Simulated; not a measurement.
# Rh2Si2Er, r2SCAN: a self-consistent calculation at fixed positions

Program: an electronic-structure code (development build), plane waves with its own PAW datasets. The cell is a known structure type with other elements put in, at an estimated volume. It was generated, and needn't be a real material.

## Input

Lengths are in Å, energies in eV and positions fractional. Keys for the starting density, mixing and convergence are left out.

```yaml
crystal:
  lattice:
    - [0.0, 4.041892, 0.0]
    - [4.041892, 0.0, 0.0]
    - [2.020946, 2.020946, -4.990561]
  atoms:
    - { symbol: Rh, position: [0.75, 0.25, 0.5] }
    - { symbol: Rh, position: [0.25, 0.75, 0.5] }
    - { symbol: Si, position: [0.375, 0.375, 0.25] }
    - { symbol: Si, position: [0.625, 0.625, 0.75] }
    - { symbol: Er, position: [0.0, 0.0, 0.0] }
kpoints:
  mp_grid: { grid: [5, 5, 4], shift: [0.5, 0.5, 0.5] }
magnetization:
  spin_polarized: false
scf:
  occupations: { method: fermi_dirac, width: 0.02 }
  lower_state_search: standard
hamiltonian:
  pseudopotentials: { kind: paw }
  xc: r2scan
basis:
  ecutwfc: 500
```

## Result

- Free energy: -26210.8712 eV per cell, -5242.1742 eV per atom (its zero depends on the PAW datasets)
- Energy extrapolated to zero smearing: -26210.8531 eV per cell
- Valence electrons: 64
- k-points at the start of the run: 50 (the crystal's symmetry wasn't imposed)
- Spin: not polarised

Electrons near each atom are the smooth valence density's integral over a sphere (radii in Å: Rh 1.40, Si 1.40, Er 1.40). The spheres may overlap, only waves up to 11 Å⁻¹ are summed, and the values aren't ionic charges.

| Atom | Electrons |
|---|---|
| Rh 1 | 16.64 |
| Rh 2 | 16.64 |
| Si 3 | 3.92 |
| Si 4 | 3.92 |
| Er 5 | 19.96 |

Long-wave Fourier components of the smooth valence density, as its integral over the cell times exp(-iG·r), in electrons:

| h k l | d, Å | Re | Im |
|---|---|---|---|
| 0 0 1 | 4.991 | -10.1 | 0.00 |
| 0 1 0 | 3.746 | 13.9 | 0.00 |
| 0 1 1 | 3.746 | 13.9 | 0.00 |
| 1 0 0 | 3.746 | 13.9 | 0.00 |
| 1 0 1 | 3.746 | 13.9 | 0.00 |
| 1 1 1 | 2.858 | -4.69 | 0.00 |
| 1 -1 0 | 2.858 | -4.69 | 0.00 |
| 0 1 2 | 2.569 | 13.9 | 0.00 |
| 0 1 -1 | 2.569 | 13.9 | 0.00 |
| 1 0 2 | 2.569 | 13.9 | 0.00 |
| 1 0 -1 | 2.569 | 13.9 | 0.00 |
| 0 0 2 | 2.495 | 29.3 | 0.00 |
| 1 1 0 | 2.480 | 30.4 | 0.00 |
| 1 1 2 | 2.480 | 30.4 | 0.00 |

This state isn't known to be the ground state.
